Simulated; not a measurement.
# Sr2Ni2N4, a composed functional: a self-consistent calculation at fixed positions

Program: an electronic-structure code (development build), plane waves with its own PAW datasets. The cell is a known structure type with other elements put in, then strained and with its atoms displaced. It was generated, and needn't be a real material.

## Input

Lengths are in Å, energies in eV and positions fractional. Keys for the starting density, mixing and convergence are left out.

```yaml
crystal:
  lattice:
    - [3.570575, -0.016702, 0.028588]
    - [1.823444, -8.316692, -0.076013]
    - [-0.031254, -0.043216, -3.896192]
  atoms:
    - { symbol: Sr, position: [0.31969, 0.338536, 0.748845] }
    - { symbol: Sr, position: [0.665395, 0.685074, 0.279264] }
    - { symbol: Ni, position: [0.0287, 0.852817, 0.69879] }
    - { symbol: Ni, position: [0.982737, 0.124239, 0.271212] }
    - { symbol: "N", position: [0.902276, 0.107889, 0.711588] }
    - { symbol: "N", position: [0.98198, 0.877559, 0.260126] }
    - { symbol: "N", position: [0.194242, 0.645463, 0.691248] }
    - { symbol: "N", position: [0.814493, 0.35178, 0.25698] }
kpoints:
  mp_grid: { grid: [4, 1, 3], shift: [0, 0, 0] }
magnetization:
  spin_polarized: false
scf:
  occupations: { method: fermi_dirac }
hamiltonian:
  pseudopotentials: { kind: paw }
  xc:
    exchange: pbe
    correlation: pbe
    exx: [{ coeff: 0.245, omega: 1.12 }, { coeff: 0.033 }]
basis:
  ecutwfc: 420
```

## Result

The hybrid ran on the mesh above. Its free energy and density were then corrected to a 5×2×5 mesh, by adding the change that a PBE run showed between the two meshes.

- Free energy: -20300.1139 eV per cell, -2537.5142 eV per atom (its zero depends on the PAW datasets)
- Valence electrons: 76
- k-points at the start of the run: 7
- Spin: not polarised

Electrons near each atom are the smooth valence density's integral over a sphere (radii in Å: Sr 1.40, Ni 1.38, N 1.02). The spheres may overlap, only waves up to 11 Å⁻¹ are summed, and the values aren't ionic charges.

| Atom | Electrons |
|---|---|
| Sr 1 | 8.17 |
| Sr 2 | 8.40 |
| Ni 3 | 18.70 |
| Ni 4 | 18.22 |
| N 5 | 4.73 |
| N 6 | 4.87 |
| N 7 | 4.82 |
| N 8 | 4.64 |

Long-wave Fourier components of the smooth valence density, as its integral over the cell times exp(-iG·r), in electrons:

| h k l | d, Å | Re | Im |
|---|---|---|---|
| 0 1 0 | 8.306 | 15.8 | 2.52 |
| 0 2 0 | 4.153 | -12.5 | 0.54 |
| 0 0 1 | 3.895 | -10.8 | -0.95 |
| 0 1 1 | 3.557 | -15.9 | -6.26 |
| 1 1 0 | 3.497 | 25.7 | 3.58 |
| 0 1 -1 | 3.497 | 8.64 | -1.33 |
| 1 0 0 | 3.484 | 32.9 | 1.28 |
| 1 2 0 | 3.014 | 4.78 | 0.24 |
| 1 -1 0 | 2.988 | 20.8 | 0.98 |
| 0 2 1 | 2.873 | -17.9 | -1.93 |
| 0 2 -1 | 2.810 | 21.5 | 1.67 |
| 0 3 0 | 2.769 | -10.5 | -6.81 |
| 1 0 -1 | 2.623 | -20.9 | 1.63 |
| 1 1 -1 | 2.617 | 19.4 | -2.16 |

This state isn't known to be the ground state.
